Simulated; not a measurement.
# F6PdK2H, r2SCAN: a self-consistent calculation at fixed positions

Program: an electronic-structure code (development build), plane waves with its own PAW datasets. The cell is a crystal's, with a point defect. It was generated, and needn't be a real material.

## Input

Lengths are in Å, energies in eV and positions fractional. Keys for the starting density, mixing and convergence are left out.

```yaml
crystal:
  lattice:
    - [5.856554, -0.015973, -0.104139]
    - [-2.94211, 5.159076, 0.014946]
    - [-0.085013, -0.034994, 4.75684]
  atoms:
    - { symbol: F, position: [0.151188, 0.85349, 0.241323] }
    - { symbol: F, position: [0.149809, 0.303689, 0.2386] }
    - { symbol: F, position: [0.699011, 0.85107, 0.229879] }
    - { symbol: F, position: [0.85311, 0.151644, 0.755142] }
    - { symbol: F, position: [0.296317, 0.147285, 0.764035] }
    - { symbol: F, position: [0.845726, 0.697598, 0.752776] }
    - { symbol: Pd, position: [0.999194, 0.994466, 0.996752] }
    - { symbol: K, position: [0.665794, 0.332956, 0.699744] }
    - { symbol: K, position: [0.331282, 0.667713, 0.305181] }
    - { symbol: H, position: [0.855559, 0.915882, 0.489318] }
kpoints:
  mp_grid: { grid: [4, 4, 4], shift: [0.5, 0.5, 0.0] }
magnetization:
  spin_polarized: false
scf:
  occupations: { method: fermi_dirac }
  lower_state_search: "off"
hamiltonian:
  pseudopotentials: { kind: paw }
  xc: r2scan
basis:
  ecutwfc: 500
```

## Result

- Free energy: -14937.0327 eV per cell, -1493.7033 eV per atom (its zero depends on the PAW datasets)
- Energy extrapolated to zero smearing: -14936.9347 eV per cell
- Valence electrons: 79
- k-points at the start of the run: 32
- Spin: not polarised

Electrons near each atom are the smooth valence density's integral over a sphere (radii in Å: F 0.96, Pd 1.40, K 1.40, H 0.66). The spheres may overlap, only waves up to 11 Å⁻¹ are summed, and the values aren't ionic charges.

| Atom | Electrons |
|---|---|
| F 1 | 6.85 |
| F 2 | 6.82 |
| F 3 | 6.81 |
| F 4 | 6.82 |
| F 5 | 6.83 |
| F 6 | 6.83 |
| Pd 7 | 18.38 |
| K 8 | 8.92 |
| K 9 | 8.92 |
| H 10 | 0.35 |

Long-wave Fourier components of the smooth valence density, as its integral over the cell times exp(-iG·r), in electrons:

| h k l | d, Å | Re | Im |
|---|---|---|---|
| 0 1 0 | 5.151 | 19.8 | 0.66 |
| 1 -1 0 | 5.102 | 19.8 | -0.15 |
| 1 0 0 | 5.077 | 19.7 | 0.29 |
| 0 0 1 | 4.754 | 11.9 | 0.40 |
| 1 0 -1 | 3.538 | 32.3 | -0.53 |
| 1 -1 -1 | 3.520 | -2.35 | -0.95 |
| 0 1 -1 | 3.519 | -2.30 | -0.16 |
| 0 1 1 | 3.468 | 32.2 | 0.20 |
| 1 -1 1 | 3.438 | 32.1 | 0.23 |
| 1 0 1 | 3.406 | -2.99 | -0.07 |
| 1 -2 0 | 2.969 | 11.8 | -1.05 |
| 1 1 0 | 2.954 | 11.5 | 0.27 |
| 2 -1 0 | 2.927 | 11.6 | 0.50 |
| 0 2 0 | 2.575 | -8.05 | 1.15 |

This state isn't known to be the ground state.
